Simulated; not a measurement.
# MgRh6As4, a composed functional +U: a self-consistent calculation at fixed positions

Program: an electronic-structure code (development build), plane waves with its own PAW datasets. The cell is strained, with displaced atoms. It was generated, and needn't be a real material.

## Input

Lengths are in Å, energies in eV and positions fractional. Keys for the starting density, mixing and convergence are left out.

```yaml
crystal:
  lattice:
    - [3.602374, 6.052459, 0.09302]
    - [-3.929241, 6.241175, 0.141122]
    - [-0.023896, 0.067154, 3.58262]
  atoms:
    - { symbol: Mg, position: [0.020399, 0.982276, 0.017557] }
    - { symbol: Rh, position: [0.481765, 0.967963, 0.028799] }
    - { symbol: Rh, position: [0.927593, 0.543161, 0.0019] }
    - { symbol: Rh, position: [0.498644, 0.564351, 0.97611] }
    - { symbol: Rh, position: [0.173032, 0.599947, 0.521571] }
    - { symbol: Rh, position: [0.575326, 0.176826, 0.41861] }
    - { symbol: Rh, position: [0.217803, 0.195171, 0.508097] }
    - { symbol: As, position: [0.319539, 0.334677, 0.05459] }
    - { symbol: As, position: [0.778094, 0.385417, 0.486565] }
    - { symbol: As, position: [0.376851, 0.787784, 0.430756] }
    - { symbol: As, position: [0.815242, 0.835584, 0.501779] }
kpoints:
  mp_grid: { grid: [3, 3, 5], shift: [0.5, 0.0, 0.5] }
magnetization:
  spin_polarized: false
scf:
  occupations: { method: fermi_dirac }
  lower_state_search: "off"
hamiltonian:
  pseudopotentials: { kind: paw }
  xc:
    exchange: { pbe: { weight: 1.0, kappa: 1.12, mu: 0.22 } }
    correlation: pbe
  hubbard:
    projectors: all-electron-ortho-atomic
    sites: [{ species: Rh, l: d, u_eff: 0.67 }]
basis:
  ecutwfc: 420
```

## Result

- Free energy: -59806.9502 eV per cell, -5436.9955 eV per atom (its zero depends on the PAW datasets)
- Energy extrapolated to zero smearing: -59806.8590 eV per cell
- Valence electrons: 172
- k-points at the start of the run: 23
- Spin: not polarised

Electrons near each atom are the smooth valence density's integral over a sphere (radii in Å: Mg 1.40, Rh 1.40, As 1.40). The spheres may overlap, only waves up to 11 Å⁻¹ are summed, and the values aren't ionic charges.

| Atom | Electrons |
|---|---|
| Mg 1 | 8.86 |
| Rh 2 | 16.75 |
| Rh 3 | 16.42 |
| Rh 4 | 16.69 |
| Rh 5 | 16.70 |
| Rh 6 | 16.96 |
| Rh 7 | 16.79 |
| As 8 | 15.45 |
| As 9 | 14.21 |
| As 10 | 14.82 |
| As 11 | 14.46 |

Eigenvalues of the Hubbard occupation matrices (for one spin):

- Rh 2 4d: 0.75 0.81 0.82 0.90 0.92
- Rh 3 4d: 0.73 0.81 0.84 0.86 0.95
- Rh 4 4d: 0.74 0.83 0.85 0.87 0.93
- Rh 5 4d: 0.80 0.82 0.84 0.87 0.91
- Rh 6 4d: 0.78 0.83 0.86 0.88 0.90
- Rh 7 4d: 0.80 0.81 0.86 0.86 0.92

Long-wave Fourier components of the smooth valence density, as its integral over the cell times exp(-iG·r), in electrons:

| h k l | d, Å | Re | Im |
|---|---|---|---|
| 0 1 0 | 6.566 | -12.2 | -0.73 |
| 1 0 0 | 6.273 | -18.7 | -13.7 |
| 1 1 0 | 6.138 | -18.5 | 7.68 |
| 1 -1 0 | 3.762 | -7.82 | -6.32 |
| 1 2 0 | 3.674 | -6.52 | 13.3 |
| 0 0 1 | 3.580 | -12.9 | -14.4 |
| 2 1 0 | 3.520 | -5.20 | 9.79 |
| 0 2 0 | 3.283 | 4.94 | -1.77 |
| 0 1 1 | 3.184 | -11.9 | -2.73 |
| 1 1 1 | 3.144 | -3.31 | -6.53 |
| 2 0 0 | 3.136 | 2.60 | 16.4 |
| 1 0 1 | 3.122 | -8.23 | 6.59 |
| 0 1 -1 | 3.105 | -2.01 | 9.57 |
| 1 0 -1 | 3.097 | -5.50 | -12.5 |

This state isn't known to be the ground state.
